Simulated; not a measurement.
# YK3F6, r2SCAN: a self-consistent calculation at fixed positions

Program: an electronic-structure code (development build), plane waves with its own PAW datasets. The cell is a known structure type with other elements put in, at an estimated volume. It was generated, and needn't be a real material.

## Input

Lengths are in Å, energies in eV and positions fractional. Keys for the starting density, mixing and convergence are left out.

```yaml
crystal:
  lattice:
    - [0.0, 6.757463, 0.0]
    - [6.757463, 0.0, 0.0]
    - [3.378731, 3.378731, -4.795935]
  atoms:
    - { symbol: "Y", position: [0.0, 0.0, 0.0] }
    - { symbol: K, position: [0.5, 0.5, 0.0] }
    - { symbol: F, position: [0.0, 0.29, 0.0] }
    - { symbol: F, position: [0.29, 0.0, 0.0] }
    - { symbol: F, position: [0.0, 0.71, 0.0] }
    - { symbol: F, position: [0.71, 0.0, 0.0] }
    - { symbol: F, position: [0.21, 0.21, 0.58] }
    - { symbol: F, position: [0.79, 0.79, 0.42] }
    - { symbol: K, position: [0.75, 0.25, 0.5] }
    - { symbol: K, position: [0.25, 0.75, 0.5] }
kpoints:
  mp_grid: { grid: [3, 3, 4], shift: [0.5, 0.5, 0.0] }
magnetization:
  spin_polarized: false
scf:
  occupations: { method: fermi_dirac }
  lower_state_search: "off"
hamiltonian:
  pseudopotentials: { kind: paw }
  xc: r2scan
basis:
  ecutwfc: 500
```

## Result

- Free energy: -13360.4421 eV per cell, -1336.0442 eV per atom (its zero depends on the PAW datasets)
- Energy extrapolated to zero smearing: -13360.4421 eV per cell
- Valence electrons: 80
- k-points at the start of the run: 14
- Spin: not polarised

Electrons near each atom are the smooth valence density's integral over a sphere (radii in Å: Y 1.40, K 1.40, F 0.96). The spheres may overlap, only waves up to 11 Å⁻¹ are summed, and the values aren't ionic charges.

| Atom | Electrons |
|---|---|
| Y 1 | 10.11 |
| K 2 | 7.77 |
| F 3 | 6.80 |
| F 4 | 6.80 |
| F 5 | 6.80 |
| F 6 | 6.80 |
| F 7 | 6.77 |
| F 8 | 6.77 |
| K 9 | 7.79 |
| K 10 | 7.79 |

Long-wave Fourier components of the smooth valence density, as the integral over the cell of the density times exp(-iG·r), in electrons:

| h k l | d, Å | Re | Im |
|---|---|---|---|
| 0 1 0 | 5.524 | 14.7 | 0.00 |
| 1 0 0 | 5.524 | 14.7 | 0.00 |
| 0 1 1 | 5.524 | 14.7 | 0.00 |
| 1 0 1 | 5.524 | 14.7 | 0.00 |
| 0 0 1 | 4.796 | 15.8 | 0.00 |
| 1 1 1 | 4.778 | 7.43 | 0.00 |
| 1 -1 0 | 4.778 | 7.43 | 0.00 |
| 1 1 0 | 3.385 | 6.36 | 0.00 |
| 1 -1 1 | 3.385 | 6.36 | 0.00 |
| 1 -1 -1 | 3.385 | 6.36 | 0.00 |
| 1 1 2 | 3.385 | 6.36 | 0.00 |
| 0 2 1 | 3.379 | 36.2 | 0.00 |
| 2 0 1 | 3.379 | 36.2 | 0.00 |
| 0 1 -1 | 2.890 | 1.01 | 0.00 |

This state isn't known to be the ground state.
